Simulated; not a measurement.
# Pd3LuB, r2SCAN: a self-consistent calculation at fixed positions

Program: an electronic-structure code (development build), plane waves with its own PAW datasets. The cell is strained, with displaced atoms. It was generated, and needn't be a real material.

## Input

Lengths are in Å, energies in eV and positions fractional. Keys for the starting density, mixing and convergence are left out.

```yaml
crystal:
  lattice:
    - [4.01107, 0.082783, 0.058335]
    - [0.082783, 4.057425, 0.006979]
    - [0.058335, 0.006979, 4.161627]
  atoms:
    - { symbol: Pd, position: [0.004078, 0.502775, 0.504133] }
    - { symbol: Pd, position: [0.500581, 0.995069, 0.45534] }
    - { symbol: Pd, position: [0.51723, 0.501659, 0.992587] }
    - { symbol: Lu, position: [0.043724, 0.003235, 0.001353] }
    - { symbol: B, position: [0.525811, 0.455526, 0.490664] }
kpoints:
  mp_grid: { grid: [5, 5, 4], shift: [0.5, 0.0, 0.0] }
magnetization:
  spin_polarized: false
scf:
  occupations: { method: fermi_dirac }
  lower_state_search: "off"
hamiltonian:
  pseudopotentials: { kind: paw }
  xc: r2scan
basis:
  ecutwfc: 500
```

## Result

- Free energy: -35859.6291 eV per cell, -7171.9258 eV per atom (its zero depends on the PAW datasets)
- Energy extrapolated to zero smearing: -35859.5890 eV per cell
- Valence electrons: 82
- k-points at the start of the run: 51
- Spin: not polarised

Electrons near each atom are the smooth valence density's integral over a sphere (radii in Å: Pd 1.40, Lu 1.40, B 1.15). The spheres may overlap, only waves up to 11 Å⁻¹ are summed, and the values aren't ionic charges.

| Atom | Electrons |
|---|---|
| Pd 1 | 17.86 |
| Pd 2 | 17.90 |
| Pd 3 | 17.79 |
| Lu 4 | 23.02 |
| B 5 | 3.72 |

Long-wave Fourier components of the smooth valence density, as its integral over the cell times exp(-iG·r), in electrons:

| h k l | d, Å | Re | Im |
|---|---|---|---|
| 0 0 1 | 4.160 | 4.42 | -3.20 |
| 0 1 0 | 4.055 | 3.93 | -0.13 |
| 1 0 0 | 4.007 | 3.23 | -3.86 |
| 1 0 1 | 2.928 | 5.68 | -0.46 |
| 1 1 0 | 2.910 | 5.96 | -5.92 |
| 0 1 1 | 2.907 | 7.20 | -4.44 |
| 0 1 -1 | 2.900 | 7.08 | 3.71 |
| 1 0 -1 | 2.846 | 5.75 | -6.09 |
| 1 -1 0 | 2.794 | 5.94 | -5.33 |
| 1 1 1 | 2.410 | 41.1 | -3.06 |
| 1 1 -1 | 2.360 | 40.3 | -8.16 |
| 1 -1 1 | 2.339 | 40.2 | -1.95 |
| 1 -1 -1 | 2.300 | 39.4 | -6.94 |
| 0 0 2 | 2.080 | 35.8 | 4.32 |

This state isn't known to be the ground state.
